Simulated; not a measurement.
# Ir4Lu4Ge4, PBEsol: a self-consistent calculation at fixed positions

Program: an electronic-structure code (development build), plane waves with its own PAW datasets. The cell matches entry 1537052 of the Crystallography Open Database, at 0.976 times its volume per atom.

## Input

Lengths are in Å, energies in eV and positions fractional. Keys for the starting density, mixing and convergence are left out.

```yaml
crystal:
  lattice:
    - [6.626733, 0.0, 0.0]
    - [0.0, 4.167373, 0.0]
    - [0.0, 0.0, 7.482723]
  atoms:
    - { symbol: Ir, position: [0.338, 0.25, 0.43821] }
    - { symbol: Ir, position: [0.162, 0.75, 0.93821] }
    - { symbol: Ir, position: [0.838, 0.25, 0.06179] }
    - { symbol: Ir, position: [0.662, 0.75, 0.56179] }
    - { symbol: Lu, position: [0.9902, 0.25, 0.6899] }
    - { symbol: Lu, position: [0.5098, 0.75, 0.1899] }
    - { symbol: Lu, position: [0.4902, 0.25, 0.8101] }
    - { symbol: Lu, position: [0.0098, 0.75, 0.3101] }
    - { symbol: Ge, position: [0.2118, 0.25, 0.1152] }
    - { symbol: Ge, position: [0.2882, 0.75, 0.6152] }
    - { symbol: Ge, position: [0.7118, 0.25, 0.3848] }
    - { symbol: Ge, position: [0.7882, 0.75, 0.8848] }
kpoints:
  mp_grid: { grid: [3, 4, 3], shift: [0.0, 0.5, 0.5] }
magnetization:
  spin_polarized: false
scf:
  occupations: { method: fermi_dirac }
  lower_state_search: "off"
hamiltonian:
  pseudopotentials: { kind: paw }
  xc: pbesol
basis:
  ecutwfc: 420
```

## Result

- Free energy: -122667.5723 eV per cell, -10222.2977 eV per atom (its zero depends on the PAW datasets)
- Energy extrapolated to zero smearing: -122667.4930 eV per cell
- Valence electrons: 224
- k-points at the start of the run: 8
- Spin: not polarised

Electrons near each atom are the smooth valence density's integral over a sphere (radii in Å: Ir 1.40, Lu 1.40, Ge 1.40). The spheres may overlap, only waves up to 11 Å⁻¹ are summed, and the values aren't ionic charges.

| Atom | Electrons |
|---|---|
| Ir 1 | 16.21 |
| Ir 2 | 16.21 |
| Ir 3 | 16.21 |
| Ir 4 | 16.21 |
| Lu 5 | 23.00 |
| Lu 6 | 23.00 |
| Lu 7 | 23.00 |
| Lu 8 | 23.00 |
| Ge 9 | 13.47 |
| Ge 10 | 13.47 |
| Ge 11 | 13.47 |
| Ge 12 | 13.47 |

Long-wave Fourier components of the smooth valence density, as its integral over the cell times exp(-iG·r), in electrons:

| h k l | d, Å | Re | Im |
|---|---|---|---|
| 1 0 1 | 4.961 | 4.07 | 0.00 |
| 1 0 -1 | 4.961 | 4.07 | 0.00 |
| 0 0 2 | 3.741 | -16.7 | 0.00 |
| 0 1 1 | 3.641 | 24.6 | 0.00 |
| 0 1 -1 | 3.641 | -24.6 | 0.00 |
| 2 0 0 | 3.313 | 16.1 | 0.00 |
| 1 0 2 | 3.258 | -10.3 | 0.00 |
| 1 0 -2 | 3.258 | 10.3 | 0.00 |
| 1 1 1 | 3.191 | 2.62 | 0.00 |
| 1 1 -1 | 3.191 | 2.62 | 0.00 |
| 1 -1 1 | 3.191 | -2.62 | 0.00 |
| 1 -1 -1 | 3.191 | -2.62 | 0.00 |
| 2 0 1 | 3.030 | -6.21 | 0.00 |
| 2 0 -1 | 3.030 | 6.21 | 0.00 |

This state isn't known to be the ground state.
